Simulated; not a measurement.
# Ir4S4Sb4, a composed functional: a self-consistent calculation at fixed positions

Program: an electronic-structure code (development build), plane waves with its own PAW datasets. The cell is a crystal's, with a point defect. It was generated, and needn't be a real material.

## Input

Lengths are in Å, energies in eV and positions fractional. Keys for the starting density, mixing and convergence are left out.

```yaml
crystal:
  lattice:
    - [5.961557, 0.004879, 0.012658]
    - [0.004879, 5.944501, -0.004875]
    - [0.012658, -0.004875, 5.958413]
  atoms:
    - { symbol: Ir, position: [0.004433, 0.257323, 0.017997] }
    - { symbol: Ir, position: [0.012996, 0.734177, 0.502111] }
    - { symbol: S, position: [0.504179, 0.264887, 0.506048] }
    - { symbol: Ir, position: [0.484099, 0.724029, 0.019987] }
    - { symbol: Sb, position: [0.373934, 0.635005, 0.363285] }
    - { symbol: Sb, position: [0.610841, 0.37826, 0.853629] }
    - { symbol: Sb, position: [0.121256, 0.636149, 0.869117] }
    - { symbol: Sb, position: [0.870733, 0.357067, 0.383396] }
    - { symbol: S, position: [0.627661, 0.880759, 0.62554] }
    - { symbol: S, position: [0.371599, 0.137457, 0.124869] }
    - { symbol: S, position: [0.880483, 0.87873, 0.121374] }
    - { symbol: Ir, position: [0.125804, 0.140184, 0.627186] }
kpoints:
  mp_grid: { grid: [3, 3, 3], shift: [0.0, 0.0, 0.5] }
magnetization:
  spin_polarized: false
scf:
  occupations: { method: fermi_dirac }
  lower_state_search: "off"
hamiltonian:
  pseudopotentials: { kind: paw }
  xc: { exchange: slater, correlation: lyp }
total_charge: -1
basis:
  ecutwfc: 420
```

## Result

- Free energy: -74730.7808 eV per cell, -6227.5651 eV per atom (its zero depends on the PAW datasets)
- Energy extrapolated to zero smearing: -74730.6959 eV per cell
- Valence electrons: 153
- k-points at the start of the run: 14
- Spin: not polarised

Electrons near each atom are the smooth valence density's integral over a sphere (radii in Å: Ir 1.40, S 1.32, Sb 1.40). The spheres may overlap, only waves up to 11 Å⁻¹ are summed, and the values aren't ionic charges.

| Atom | Electrons |
|---|---|
| Ir 1 | 16.46 |
| Ir 2 | 16.51 |
| S 3 | 5.80 |
| Ir 4 | 16.63 |
| Sb 5 | 13.83 |
| Sb 6 | 13.58 |
| Sb 7 | 13.72 |
| Sb 8 | 13.75 |
| S 9 | 5.31 |
| S 10 | 5.40 |
| S 11 | 5.41 |
| Ir 12 | 16.14 |

Long-wave Fourier components of the smooth valence density, as its integral over the cell times exp(-iG·r), in electrons:

| h k l | d, Å | Re | Im |
|---|---|---|---|
| 1 0 0 | 5.962 | 16.5 | -10.6 |
| 0 0 1 | 5.958 | 1.53 | 5.39 |
| 0 1 0 | 5.944 | -19.4 | 1.65 |
| 1 0 1 | 4.223 | -9.88 | 6.54 |
| 1 1 0 | 4.213 | 18.0 | -16.8 |
| 0 1 -1 | 4.212 | -10.4 | -5.11 |
| 1 -1 0 | 4.206 | -6.29 | 10.3 |
| 1 0 -1 | 4.205 | -17.0 | -2.68 |
| 0 1 1 | 4.205 | 0.70 | 0.85 |
| 1 1 1 | 3.443 | -5.68 | -12.9 |
| 1 -1 1 | 3.443 | 12.9 | 24.0 |
| 1 1 -1 | 3.437 | 9.12 | -9.97 |
| 1 -1 -1 | 3.429 | -15.3 | 11.5 |
| 2 0 0 | 2.981 | 33.3 | -7.56 |

This state isn't known to be the ground state.
